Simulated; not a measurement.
# Rh3F9Pb6Lu2, PBE: a self-consistent calculation at fixed positions

Program: an electronic-structure code (development build), plane waves with its own PAW datasets. The cell is a stack of two films. It was generated, and needn't be a real material.

## Input

Lengths are in Å, energies in eV and positions fractional. Keys for the starting density, mixing and convergence are left out.

```yaml
crystal:
  lattice:
    - [6.740655, -0.110724, 0.050546]
    - [-0.078821, 4.765036, -0.089307]
    - [0.0872, -0.216429, 11.687444]
  atoms:
    - { symbol: Rh, position: [0.975188, 0.641155, 0.331267] }
    - { symbol: Rh, position: [0.668132, 0.61026, 0.07917] }
    - { symbol: Rh, position: [0.285472, 0.13953, 0.237195] }
    - { symbol: F, position: [0.47161, 0.295206, 0.328603] }
    - { symbol: F, position: [0.453549, 0.754203, 0.202317] }
    - { symbol: F, position: [0.506179, 0.279304, 0.102744] }
    - { symbol: F, position: [0.132246, 0.648839, 0.209745] }
    - { symbol: F, position: [0.151911, 0.398524, 0.023299] }
    - { symbol: F, position: [0.118958, 0.818584, 0.027907] }
    - { symbol: F, position: [0.785436, 0.198779, 0.081602] }
    - { symbol: F, position: [0.820603, 0.858405, 0.286613] }
    - { symbol: F, position: [0.82459, 0.333156, 0.266729] }
    - { symbol: Pb, position: [0.12962, 0.08345, 0.453441] }
    - { symbol: Pb, position: [0.650706, 0.070847, 0.744825] }
    - { symbol: Pb, position: [0.654953, 0.065835, 0.445583] }
    - { symbol: Pb, position: [0.14237, 0.053862, 0.757314] }
    - { symbol: Pb, position: [0.867365, 0.562886, 0.596735] }
    - { symbol: Pb, position: [0.39364, 0.466627, 0.903888] }
    - { symbol: Lu, position: [0.39844, 0.549136, 0.608425] }
    - { symbol: Lu, position: [0.880199, 0.549663, 0.895291] }
kpoints:
  mp_grid: { grid: [3, 4, 2], shift: [0.5, 0.5, 0.0] }
magnetization:
  spin_polarized: false
scf:
  occupations: { method: fermi_dirac }
  lower_state_search: "off"
hamiltonian:
  pseudopotentials: { kind: paw }
  xc: pbe
basis:
  ecutwfc: 420
```

## Result

- Free energy: -127370.6468 eV per cell, -6368.5323 eV per atom (its zero depends on the PAW datasets)
- Energy extrapolated to zero smearing: -127370.4480 eV per cell
- Valence electrons: 248
- k-points at the start of the run: 12
- Spin: not polarised

Electrons near each atom are the smooth valence density's integral over a sphere (radii in Å: Rh 1.40, F 0.96, Pb 1.40, Lu 1.40). The spheres may overlap, only waves up to 11 Å⁻¹ are summed, and the values aren't ionic charges.

| Atom | Electrons |
|---|---|
| Rh 1 | 17.94 |
| Rh 2 | 16.18 |
| Rh 3 | 16.22 |
| F 4 | 6.81 |
| F 5 | 6.64 |
| F 6 | 6.71 |
| F 7 | 6.76 |
| F 8 | 6.66 |
| F 9 | 6.60 |
| F 10 | 6.61 |
| F 11 | 7.02 |
| F 12 | 6.71 |
| Pb 13 | 12.13 |
| Pb 14 | 12.13 |
| Pb 15 | 12.00 |
| Pb 16 | 12.05 |
| Pb 17 | 12.08 |
| Pb 18 | 12.01 |
| Lu 19 | 22.73 |
| Lu 20 | 22.79 |

Long-wave Fourier components of the smooth valence density, as its integral over the cell times exp(-iG·r), in electrons:

| h k l | d, Å | Re | Im |
|---|---|---|---|
| 0 0 1 | 11.681 | 6.47 | -17.7 |
| 1 0 0 | 6.737 | 4.29 | 6.49 |
| 1 0 1 | 5.872 | 2.03 | 5.43 |
| 0 0 2 | 5.840 | -9.74 | -2.09 |
| 1 0 -1 | 5.801 | 5.82 | 13.6 |
| 0 1 0 | 4.761 | -38.1 | 0.42 |
| 0 1 -1 | 4.466 | -22.0 | 16.8 |
| 1 0 2 | 4.444 | -10.0 | 44.9 |
| 1 0 -2 | 4.383 | 9.82 | -25.7 |
| 0 1 1 | 4.353 | -26.2 | -11.1 |
| 1 -1 0 | 3.949 | 9.67 | -31.5 |
| 0 0 3 | 3.893 | 12.6 | 21.2 |
| 1 1 0 | 3.830 | -11.0 | 8.68 |
| 1 -1 1 | 3.786 | -20.7 | -10.4 |

This state isn't known to be the ground state.
